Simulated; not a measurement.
# Al4C3, PBE: a self-consistent calculation at fixed positions

Program: an electronic-structure code (development build), plane waves with its own PAW datasets. The cell matches entry 2310414 of the Crystallography Open Database, at 1.037 times its volume per atom.

## Input

Lengths are in Å, energies in eV and positions fractional. Keys for the starting density, mixing and convergence are left out.

```yaml
crystal:
  lattice:
    - [0.0, -1.718757, 2.900171]
    - [0.658842, -1.587458, -2.900171]
    - [8.625013, 0.0, 0.0]
  atoms:
    - { symbol: Al, position: [0.295, 0.59, 0.115] }
    - { symbol: C, position: [0.219, 0.438, 0.343] }
    - { symbol: Al, position: [0.871, 0.742, 0.387] }
    - { symbol: Al, position: [0.704, 0.408, 0.888] }
    - { symbol: C, position: [0.783, 0.566, 0.651] }
    - { symbol: C, position: [0.0, 0.0, 0.0] }
    - { symbol: Al, position: [0.131, 0.262, 0.607] }
kpoints:
  mp_grid: { grid: [6, 6, 2], shift: [0.0, 0.5, 0.0] }
magnetization:
  spin_polarized: false
scf:
  occupations: { method: fermi_dirac }
  lower_state_search: "off"
hamiltonian:
  pseudopotentials: { kind: paw }
  xc: pbe
basis:
  ecutwfc: 420
```

## Result

- Free energy: -2903.3803 eV per cell, -414.7686 eV per atom (its zero depends on the PAW datasets)
- Energy extrapolated to zero smearing: -2903.3800 eV per cell
- Valence electrons: 24
- k-points at the start of the run: 24
- Spin: not polarised

Electrons near each atom are the smooth valence density's integral over a sphere (radii in Å: Al 1.40, C 1.06). The spheres may overlap, only waves up to 11 Å⁻¹ are summed, and the values aren't ionic charges.

| Atom | Electrons |
|---|---|
| Al 1 | 2.67 |
| C 2 | 4.09 |
| Al 3 | 2.94 |
| Al 4 | 2.58 |
| C 5 | 4.05 |
| C 6 | 3.86 |
| Al 7 | 2.94 |

Long-wave Fourier components of the smooth valence density, as its integral over the cell times exp(-iG·r), in electrons:

| h k l | d, Å | Re | Im |
|---|---|---|---|
| 0 0 1 | 8.402 | -0.70 | -0.18 |
| 0 0 2 | 4.201 | 1.57 | -0.09 |
| 0 1 1 | 2.900 | 3.77 | 0.02 |
| 1 -1 0 | 2.900 | 3.77 | 0.02 |
| 1 0 0 | 2.900 | 3.77 | -0.02 |
| 0 1 0 | 2.844 | -2.78 | 0.05 |
| 1 0 1 | 2.844 | -2.78 | -0.05 |
| 1 -1 -1 | 2.844 | -2.78 | 0.05 |
| 0 0 3 | 2.801 | 7.00 | 0.31 |
| 0 1 2 | 2.649 | 4.91 | 0.05 |
| 1 -1 1 | 2.649 | 4.91 | 0.05 |
| 1 0 -1 | 2.649 | 4.91 | -0.05 |
| 0 1 -1 | 2.526 | 4.88 | -0.12 |
| 1 0 2 | 2.526 | 4.88 | 0.12 |

This state isn't known to be the ground state.
